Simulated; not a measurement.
# Yb3Cr2O8, a composed functional: a self-consistent calculation at fixed positions

Program: an electronic-structure code (development build), plane waves with its own PAW datasets. The cell is a known structure type with other elements put in, at an estimated volume. It was generated, and needn't be a real material.

## Input

Lengths are in Å, energies in eV and positions fractional. Keys for the starting density, mixing and convergence are left out.

```yaml
crystal:
  lattice:
    - [2.628273, 4.5523, 0.0]
    - [-2.628273, 4.5523, 0.0]
    - [0.0, -3.034866, 6.370165]
  atoms:
    - { symbol: Yb, position: [0.0, 0.0, 0.0] }
    - { symbol: Yb, position: [0.203, 0.203, 0.609] }
    - { symbol: Yb, position: [0.797, 0.797, 0.391] }
    - { symbol: Cr, position: [0.405, 0.405, 0.215] }
    - { symbol: Cr, position: [0.595, 0.595, 0.785] }
    - { symbol: O, position: [0.323, 0.323, 0.969] }
    - { symbol: O, position: [0.677, 0.677, 0.031] }
    - { symbol: O, position: [0.733, 0.225, 0.691] }
    - { symbol: O, position: [0.733, 0.733, 0.691] }
    - { symbol: O, position: [0.225, 0.733, 0.691] }
    - { symbol: O, position: [0.267, 0.775, 0.309] }
    - { symbol: O, position: [0.775, 0.267, 0.309] }
    - { symbol: O, position: [0.267, 0.267, 0.309] }
kpoints:
  mp_grid: { grid: [4, 4, 3], shift: [0.5, 0.5, 0.5] }
magnetization:
  spin_polarized: false
scf:
  occupations: { method: gaussian, width: 0.206 }
  lower_state_search: "off"
hamiltonian:
  pseudopotentials: { kind: paw }
  xc:
    exchange: { pbe: { weight: 1.0, kappa: 0.55, mu: 0.236 } }
    correlation: { pbe: { weight: 1.0, beta: 0.0548 } }
total_charge: -2
basis:
  ecutwfc: 420
```

## Result

- Free energy: -52722.5934 eV per cell, -4055.5841 eV per atom (its zero depends on the PAW datasets)
- Energy extrapolated to zero smearing: -52722.4566 eV per cell
- Valence electrons: 150
- k-points at the start of the run: 16
- Spin: not polarised

Electrons near each atom are the smooth valence density's integral over a sphere (radii in Å: Yb 1.40, Cr 1.40, O 0.95). The spheres may overlap, only waves up to 11 Å⁻¹ are summed, and the values aren't ionic charges.

| Atom | Electrons |
|---|---|
| Yb 1 | 22.20 |
| Yb 2 | 22.29 |
| Yb 3 | 22.29 |
| Cr 4 | 17.57 |
| Cr 5 | 17.57 |
| O 6 | 5.92 |
| O 7 | 5.92 |
| O 8 | 5.85 |
| O 9 | 5.85 |
| O 10 | 5.85 |
| O 11 | 5.85 |
| O 12 | 5.85 |
| O 13 | 5.85 |

Long-wave Fourier components of the smooth valence density, as its integral over the cell times exp(-iG·r), in electrons:

| h k l | d, Å | Re | Im |
|---|---|---|---|
| 0 0 1 | 6.370 | -7.72 | 0.00 |
| 0 1 0 | 4.428 | 7.17 | 0.00 |
| 1 0 0 | 4.428 | 7.17 | 0.00 |
| 1 1 -1 | 4.428 | 7.17 | 0.00 |
| 0 1 -1 | 4.110 | -0.99 | 0.00 |
| 1 1 0 | 4.110 | -0.99 | 0.00 |
| 1 0 -1 | 4.110 | -0.99 | 0.00 |
| 0 1 1 | 3.296 | 5.00 | 0.00 |
| 1 1 -2 | 3.296 | 5.01 | 0.00 |
| 1 0 1 | 3.296 | 5.00 | 0.00 |
| 0 0 2 | 3.185 | -5.84 | 0.00 |
| 0 1 -2 | 2.927 | 54.6 | 0.00 |
| 1 0 -2 | 2.927 | 54.6 | 0.00 |
| 1 1 1 | 2.927 | 54.6 | 0.00 |

This state isn't known to be the ground state.
